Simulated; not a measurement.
# F2O2KBi, a composed functional: a self-consistent calculation at fixed positions

Program: an electronic-structure code (development build), plane waves with its own PAW datasets. The cell is a known structure type with other elements put in, then strained and with its atoms displaced. It was generated, and needn't be a real material.

## Input

Lengths are in Å, energies in eV and positions fractional. Keys for the starting density, mixing and convergence are left out.

```yaml
crystal:
  lattice:
    - [1.391027, -4.129148, 0.056169]
    - [-0.024296, 2.328095, -3.776698]
    - [5.752689, 4.115082, -0.018954]
  atoms:
    - { symbol: F, position: [0.336679, 0.692782, 0.075861] }
    - { symbol: F, position: [0.628974, 0.403937, 0.938284] }
    - { symbol: O, position: [0.085658, 0.89293, 0.308025] }
    - { symbol: O, position: [0.919662, 0.111035, 0.688236] }
    - { symbol: K, position: [0.503956, 0.458328, 0.512278] }
    - { symbol: Bi, position: [0.044543, 0.036968, 0.984905] }
kpoints:
  mp_grid: { grid: [5, 5, 3], shift: [0.0, 0.5, 0.0] }
magnetization:
  spin_polarized: false
scf:
  occupations: { method: fermi_dirac, width: 0.0151 }
  lower_state_search: "off"
hamiltonian:
  pseudopotentials: { kind: paw }
  xc: { exchange: { rpbe: 0.78, pbe: 0.22 }, correlation: pbesol }
basis:
  ecutwfc: 420
```

## Result

- Free energy: -16731.0376 eV per cell, -2788.5063 eV per atom (its zero depends on the PAW datasets)
- Energy extrapolated to zero smearing: -16731.0376 eV per cell
- Valence electrons: 50
- k-points at the start of the run: 38
- Spin: not polarised

Electrons near each atom are the smooth valence density's integral over a sphere (radii in Å: F 0.96, O 0.95, K 1.40, Bi 1.40). The spheres may overlap, only waves up to 11 Å⁻¹ are summed, and the values aren't ionic charges.

| Atom | Electrons |
|---|---|
| F 1 | 6.66 |
| F 2 | 6.68 |
| O 3 | 5.42 |
| O 4 | 5.54 |
| K 5 | 7.85 |
| Bi 6 | 12.67 |

Long-wave Fourier components of the smooth valence density, as its integral over the cell times exp(-iG·r), in electrons:

| h k l | d, Å | Re | Im |
|---|---|---|---|
| 0 0 1 | 6.645 | 12.7 | 1.13 |
| 0 1 0 | 3.749 | 4.01 | -1.62 |
| 1 -1 -1 | 3.738 | 3.92 | -3.60 |
| 1 0 0 | 3.696 | 4.35 | -3.32 |
| 1 -1 0 | 3.589 | 15.5 | -3.24 |
| 0 1 1 | 3.564 | 15.2 | 0.79 |
| 1 0 -1 | 3.487 | 12.9 | -3.38 |
| 0 0 2 | 3.323 | 14.1 | -0.11 |
| 0 1 -1 | 3.031 | -5.09 | 1.93 |
| 1 0 1 | 3.022 | -3.94 | -2.54 |
| 1 -1 -2 | 3.004 | -4.11 | -7.05 |
| 1 -1 1 | 2.785 | -4.03 | 2.67 |
| 0 1 2 | 2.756 | -4.04 | -1.69 |
| 1 0 -2 | 2.706 | -4.34 | -2.97 |

This state isn't known to be the ground state.
